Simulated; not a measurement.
# Cu8O24V8, r2SCAN: a self-consistent calculation at fixed positions

Program: an electronic-structure code (development build), plane waves with its own PAW datasets. The cell is a slab in vacuum. It was generated, and needn't be a real material.

## Input

Lengths are in Å, energies in eV and positions fractional. Keys for the starting density, mixing and convergence are left out.

```yaml
crystal:
  lattice:
    - [5.70105, 0.0, 0.0]
    - [-2.323188, 4.602186, 0.0]
    - [0.0, 0.0, 33.42812837]
  atoms:
    - { symbol: Cu, position: [0.358771, 0.298393, 0.28998469] }
    - { symbol: Cu, position: [0.057976, 0.661602, 0.41706652] }
    - { symbol: Cu, position: [0.810533, 0.999158, 0.54547411] }
    - { symbol: Cu, position: [0.569617, 0.405884, 0.67243472] }
    - { symbol: Cu, position: [0.56921, 0.910001, 0.25427688] }
    - { symbol: Cu, position: [0.257566, 0.254511, 0.37938159] }
    - { symbol: Cu, position: [0.026457, 0.594818, 0.50941414] }
    - { symbol: Cu, position: [0.760723, 0.991134, 0.63210519] }
    - { symbol: O, position: [0.987948, 0.764185, 0.36375491] }
    - { symbol: O, position: [0.709244, 0.129878, 0.49215636] }
    - { symbol: O, position: [0.438167, 0.527652, 0.61717821] }
    - { symbol: O, position: [0.211373, 0.903615, 0.74572313] }
    - { symbol: O, position: [0.067706, 0.288336, 0.32802715] }
    - { symbol: O, position: [0.790992, 0.689391, 0.46143622] }
    - { symbol: O, position: [0.56061, 0.083335, 0.5855259] }
    - { symbol: O, position: [0.265219, 0.42569, 0.71176917] }
    - { symbol: O, position: [0.143885, 0.82276, 0.28534226] }
    - { symbol: O, position: [0.87263, 0.194996, 0.40909744] }
    - { symbol: O, position: [0.657943, 0.586442, 0.53728637] }
    - { symbol: O, position: [0.378731, 0.953355, 0.67187618] }
    - { symbol: O, position: [0.623998, 0.743286, 0.31216187] }
    - { symbol: O, position: [0.354879, 0.075054, 0.43988126] }
    - { symbol: O, position: [0.090873, 0.504173, 0.56152352] }
    - { symbol: O, position: [0.854864, 0.873633, 0.68575207] }
    - { symbol: O, position: [0.565381, 0.212426, 0.34246771] }
    - { symbol: O, position: [0.291189, 0.606164, 0.47006818] }
    - { symbol: O, position: [0.047911, 0.948307, 0.59559946] }
    - { symbol: O, position: [0.796373, 0.331704, 0.72201459] }
    - { symbol: O, position: [0.743043, 0.355814, 0.26547364] }
    - { symbol: O, position: [0.484116, 0.734539, 0.39013337] }
    - { symbol: O, position: [0.23723, 0.083692, 0.51861154] }
    - { symbol: O, position: [0.945333, 0.409834, 0.64715031] }
    - { symbol: V, position: [0.914482, 0.56324, 0.31304954] }
    - { symbol: V, position: [0.658212, 0.937056, 0.44509833] }
    - { symbol: V, position: [0.402422, 0.343931, 0.56786227] }
    - { symbol: V, position: [0.123178, 0.720156, 0.69998241] }
    - { symbol: V, position: [0.725398, 0.986172, 0.35658143] }
    - { symbol: V, position: [0.44298, 0.340931, 0.47852751] }
    - { symbol: V, position: [0.160396, 0.712798, 0.60729185] }
    - { symbol: V, position: [0.900679, 0.035543, 0.7416024] }
kpoints:
  mp_grid: { grid: [4, 4, 1], shift: [0.0, 0.5, 0.0] }
magnetization:
  spin_polarized: false
scf:
  occupations: { method: fermi_dirac }
  lower_state_search: "off"
hamiltonian:
  pseudopotentials: { kind: paw }
  xc: r2scan
efield:
  axis: 3
  dipole_correction: true
  amplitude: -0.071
basis:
  ecutwfc: 500
```

## Result

- Free energy: -90030.2546 eV per cell, -2250.7564 eV per atom (its zero depends on the PAW datasets)
- Energy extrapolated to zero smearing: -90029.9930 eV per cell
- Valence electrons: 400
- k-points at the start of the run: 8
- Spin: not polarised

Electrons near each atom are the smooth valence density's integral over a sphere (radii in Å: Cu 1.40, O 0.95, V 1.40). The spheres may overlap, only waves up to 11 Å⁻¹ are summed, and the values aren't ionic charges.

| Atom | Electrons |
|---|---|
| Cu 1 | 18.23 |
| Cu 2 | 18.43 |
| Cu 3 | 18.51 |
| Cu 4 | 18.23 |
| Cu 5 | 18.01 |
| Cu 6 | 18.21 |
| Cu 7 | 18.66 |
| Cu 8 | 18.50 |
| O 9 | 5.66 |
| O 10 | 5.67 |
| O 11 | 5.64 |
| O 12 | 5.63 |
| O 13 | 5.66 |
| O 14 | 5.69 |
| O 15 | 5.60 |
| O 16 | 5.49 |
| O 17 | 5.67 |
| O 18 | 5.72 |
| O 19 | 5.72 |
| O 20 | 5.71 |
| O 21 | 5.64 |
| O 22 | 5.68 |
| O 23 | 5.70 |
| O 24 | 5.61 |
| O 25 | 5.64 |
| O 26 | 5.65 |
| O 27 | 5.78 |
| O 28 | 5.55 |
| O 29 | 5.57 |
| O 30 | 5.67 |
| O 31 | 5.64 |
| O 32 | 5.60 |
| V 33 | 13.31 |
| V 34 | 13.31 |
| V 35 | 12.97 |
| V 36 | 13.49 |
| V 37 | 13.28 |
| V 38 | 12.96 |
| V 39 | 13.31 |
| V 40 | 11.89 |

Long-wave Fourier components of the smooth valence density, as its integral over the cell times exp(-iG·r), in electrons:

| h k l | d, Å | Re | Im |
|---|---|---|---|
| 0 0 1 | 33.428 | -249 | -8.27 |
| 0 0 2 | 16.714 | -6.36 | 0.56 |
| 0 0 3 | 11.143 | 78.2 | 9.42 |
| 0 0 4 | 8.357 | 9.58 | -3.78 |
| 0 0 5 | 6.686 | -46.2 | -5.70 |
| 0 0 6 | 5.571 | -7.47 | -2.05 |
| 1 0 0 | 5.089 | 4.99 | 13.8 |
| 1 0 1 | 5.031 | -18.1 | 16.6 |
| 1 0 -1 | 5.031 | -3.10 | -29.5 |
| 1 0 2 | 4.869 | 33.1 | 1.52 |
| 1 0 -2 | 4.869 | -2.36 | -8.29 |
| 0 0 7 | 4.775 | 29.1 | 18.9 |
| 1 0 3 | 4.629 | -23.2 | -28.4 |
| 1 0 -3 | 4.629 | 10.1 | 32.2 |

This state isn't known to be the ground state.
